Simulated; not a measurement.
# SrNiO3, RPBE +U: a self-consistent calculation at fixed positions

Program: an electronic-structure code (development build), plane waves with its own PAW datasets. The cell is a known structure type with other elements put in, then strained and with its atoms displaced. It was generated, and needn't be a real material.

## Input

Lengths are in Å, energies in eV and positions fractional. Keys for the starting density, mixing and convergence are left out.

```yaml
crystal:
  lattice:
    - [3.647499, 0.037145, -0.000909]
    - [0.037145, 3.753061, -0.005252]
    - [-0.000909, -0.005252, 3.692727]
  atoms:
    - { symbol: Sr, position: [0.007319, 0.997965, 0.995128] }
    - { symbol: Ni, position: [0.482309, 0.487162, 0.478469], spin: 2.0 }
    - { symbol: O, position: [0.481519, 0.482002, 0.991157] }
    - { symbol: O, position: [0.001209, 0.480221, 0.502725] }
    - { symbol: O, position: [0.495384, 0.023568, 0.466672] }
kpoints:
  mp_grid: { grid: [5, 5, 5], shift: [0.0, 0.5, 0.0] }
magnetization:
  spin_polarized: true
scf:
  occupations: { method: fermi_dirac, width: 0.0157 }
hamiltonian:
  pseudopotentials: { kind: paw }
  xc: rpbe
  hubbard:
    projectors: all-electron-ortho-atomic
    sites: [{ species: Ni, l: d, u_eff: 6.4 }, { species: O, l: p, u_eff: 0.0 }]
    v: [{ species: [Ni, O], l: [d, p], v: 1.12, r_cut: 2.088 }]
basis:
  ecutwfc: 420
```

## Result

- Free energy: -11099.8791 eV per cell, -2219.9758 eV per atom (its zero depends on the PAW datasets)
- Energy extrapolated to zero smearing: -11099.8786 eV per cell
- Valence electrons: 46
- k-points at the start of the run: 63
- Spin: collinear
- Total spin moment of the cell: about 0.0 μB

Electrons near each atom are the smooth valence density's integral over a sphere (radii in Å: Sr 1.40, Ni 1.38, O 0.95). The spheres may overlap, only waves up to 11 Å⁻¹ are summed, and the values aren't ionic charges. The spin moments are the program's own, from other spheres that don't overlap.

| Atom | Electrons | Spin moment, μB |
|---|---|---|
| Sr 1 | 8.22 | 0.00 |
| Ni 2 | 19.49 | 0.79 |
| O 3 | 5.72 | -0.26 |
| O 4 | 5.74 | -0.26 |
| O 5 | 5.74 | -0.23 |

Long-wave Fourier components of the smooth valence density, as the integral over the cell of the density times exp(-iG·r), in electrons:

| h k l | d, Å | Re | Im |
|---|---|---|---|
| 0 1 0 | 3.752 | -13.6 | -3.04 |
| 0 0 1 | 3.693 | -13.4 | -2.46 |
| 1 0 0 | 3.647 | -13.5 | -2.63 |
| 1 1 0 | 2.642 | 12.1 | 3.22 |
| 0 1 -1 | 2.636 | 12.5 | 1.03 |
| 0 1 1 | 2.628 | 12.1 | 2.35 |
| 1 0 -1 | 2.595 | 12.1 | -1.61 |
| 1 0 1 | 2.594 | 11.8 | 3.34 |
| 1 -1 0 | 2.589 | 12.3 | -0.01 |
| 1 1 -1 | 2.151 | 1.43 | -0.86 |
| 1 1 1 | 2.146 | 2.08 | -2.01 |
| 1 -1 1 | 2.122 | 1.41 | -0.94 |
| 1 -1 -1 | 2.119 | 1.55 | 0.26 |
| 0 2 0 | 1.876 | 19.6 | 2.10 |

This state isn't known to be the ground state.
